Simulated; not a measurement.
# O6Ge6Li, r2SCAN: a self-consistent calculation at fixed positions

Program: an electronic-structure code (development build), plane waves with its own PAW datasets. The cell is a known structure type with other elements put in, at an estimated volume, with no exact symmetry. It was generated, and needn't be a real material.

## Input

Lengths are in Å, energies in eV and positions fractional. Keys for the starting density, mixing and convergence are left out.

```yaml
crystal:
  lattice:
    - [4.81989462, 0.00886466, -0.00228463]
    - [-2.40227078, 4.23525065, 0.02245064]
    - [-0.00349794, 0.0376718, 7.39222217]
  atoms:
    - { symbol: O, position: [0.480556, 0.980407, 0.277942] }
    - { symbol: O, position: [0.47156, 0.494891, 0.281322] }
    - { symbol: O, position: [0.982978, 0.455668, 0.237363] }
    - { symbol: O, position: [0.999924, 0.518081, 0.743841] }
    - { symbol: O, position: [0.503918, 0.458664, 0.750645] }
    - { symbol: O, position: [0.500973, 0.005495, 0.734592] }
    - { symbol: Ge, position: [0.985763, 0.006661, 0.360787] }
    - { symbol: Ge, position: [0.983463, 0.006447, 0.661377] }
    - { symbol: Ge, position: [0.344678, 0.650337, 0.479672] }
    - { symbol: Ge, position: [0.673651, 0.358157, 0.488664] }
    - { symbol: Li, position: [0.008042, 0.014098, 0.002048] }
    - { symbol: Ge, position: [0.319327, 0.644178, 0.005026] }
    - { symbol: Ge, position: [0.743954, 0.346474, 0.971034] }
kpoints:
  mp_grid: { grid: [4, 4, 3], shift: [0.0, 0.5, 0.5] }
magnetization:
  spin_polarized: false
scf:
  occupations: { method: fermi_dirac }
  lower_state_search: "off"
hamiltonian:
  pseudopotentials: { kind: paw }
  xc: r2scan
basis:
  ecutwfc: 500
```

## Result

- Free energy: -29414.6004 eV per cell, -2262.6616 eV per atom (its zero depends on the PAW datasets)
- Energy extrapolated to zero smearing: -29414.4733 eV per cell
- Valence electrons: 123
- k-points at the start of the run: 24
- Spin: not polarised

Electrons near each atom are the smooth valence density's integral over a sphere (radii in Å: O 0.95, Ge 1.40, Li 1.40). The spheres may overlap, only waves up to 11 Å⁻¹ are summed, and the values aren't ionic charges.

| Atom | Electrons |
|---|---|
| O 1 | 5.58 |
| O 2 | 5.67 |
| O 3 | 5.58 |
| O 4 | 5.60 |
| O 5 | 5.53 |
| O 6 | 5.51 |
| Ge 7 | 12.96 |
| Ge 8 | 12.88 |
| Ge 9 | 13.27 |
| Ge 10 | 12.95 |
| Li 11 | 2.78 |
| Ge 12 | 12.76 |
| Ge 13 | 13.03 |

Long-wave Fourier components of the smooth valence density, as its integral over the cell times exp(-iG·r), in electrons:

| h k l | d, Å | Re | Im |
|---|---|---|---|
| 0 0 1 | 7.392 | -14.9 | 0.59 |
| 0 1 0 | 4.239 | -12.4 | -3.01 |
| 1 0 0 | 4.197 | -2.38 | 2.93 |
| 1 -1 0 | 4.184 | -8.52 | 6.18 |
| 0 0 2 | 3.696 | 7.62 | 9.66 |
| 0 1 1 | 3.694 | -8.35 | 0.74 |
| 0 1 -1 | 3.662 | -12.9 | -1.64 |
| 1 0 1 | 3.656 | -5.94 | 0.99 |
| 1 -1 -1 | 3.650 | -20.7 | 1.30 |
| 1 0 -1 | 3.643 | 1.81 | -2.57 |
| 1 -1 1 | 3.632 | -10.1 | 1.38 |
| 0 1 2 | 2.800 | -15.4 | -1.08 |
| 1 0 2 | 2.779 | -11.9 | -3.27 |
| 1 -1 -2 | 2.778 | -14.5 | 3.77 |

This state isn't known to be the ground state.
